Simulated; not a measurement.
# Ti2O4, PBE: a self-consistent calculation at fixed positions

Program: an electronic-structure code (development build), plane waves with its own PAW datasets. The cell is disordered. It was generated, and needn't be a real material.

## Input

Lengths are in Å, energies in eV and positions fractional. Keys for the starting density, mixing and convergence are left out.

```yaml
crystal:
  lattice:
    - [4.078832, -1.132998, 0.462067]
    - [0.430273, 3.913201, -1.023241]
    - [-0.230044, -0.163306, 4.192283]
  atoms:
    - { symbol: Ti, position: [0.583239, 0.351415, 0.657439] }
    - { symbol: Ti, position: [0.006227, 0.022836, 0.945549] }
    - { symbol: O, position: [0.398661, 0.483075, 0.208234] }
    - { symbol: O, position: [0.119198, 0.512627, 0.536025] }
    - { symbol: O, position: [0.501816, 0.89467, 0.163159] }
    - { symbol: O, position: [0.158573, 0.8697, 0.392057] }
kpoints:
  mp_grid: { grid: [4, 5, 5], shift: [0.0, 0.5, 0.5] }
magnetization:
  spin_polarized: false
scf:
  occupations: { method: fermi_dirac }
  lower_state_search: "off"
hamiltonian:
  pseudopotentials: { kind: paw }
  xc: pbe
basis:
  ecutwfc: 420
```

## Result

- Free energy: -7259.1716 eV per cell, -1209.8619 eV per atom (its zero depends on the PAW datasets)
- Energy extrapolated to zero smearing: -7259.0708 eV per cell
- Valence electrons: 48
- k-points at the start of the run: 51
- Spin: not polarised

Electrons near each atom are the smooth valence density's integral over a sphere (radii in Å: Ti 1.40, O 0.95). The spheres may overlap, only waves up to 11 Å⁻¹ are summed, and the values aren't ionic charges.

| Atom | Electrons |
|---|---|
| Ti 1 | 10.65 |
| Ti 2 | 10.66 |
| O 3 | 5.54 |
| O 4 | 5.52 |
| O 5 | 5.51 |
| O 6 | 5.54 |

Long-wave Fourier components of the smooth valence density, as its integral over the cell times exp(-iG·r), in electrons:

| h k l | d, Å | Re | Im |
|---|---|---|---|
| 1 0 0 | 4.187 | -1.47 | -6.50 |
| 0 0 1 | 4.016 | -1.42 | -0.85 |
| 0 1 0 | 3.831 | 0.82 | -1.62 |
| 0 1 -1 | 3.283 | 2.92 | 3.71 |
| 1 -1 0 | 3.102 | 4.14 | -3.18 |
| 1 0 1 | 2.918 | -4.86 | 6.28 |
| 1 0 -1 | 2.879 | 8.71 | -0.73 |
| 1 -1 1 | 2.806 | 15.6 | 8.92 |
| 1 1 0 | 2.613 | 13.1 | 3.99 |
| 0 1 1 | 2.443 | 17.3 | -1.78 |
| 1 1 -1 | 2.407 | 3.37 | -8.49 |
| 1 -1 -1 | 2.209 | 2.14 | 3.97 |
| 2 0 0 | 2.094 | 10.7 | -7.94 |
| 0 1 -2 | 2.035 | 8.06 | -7.47 |

This state isn't known to be the ground state.
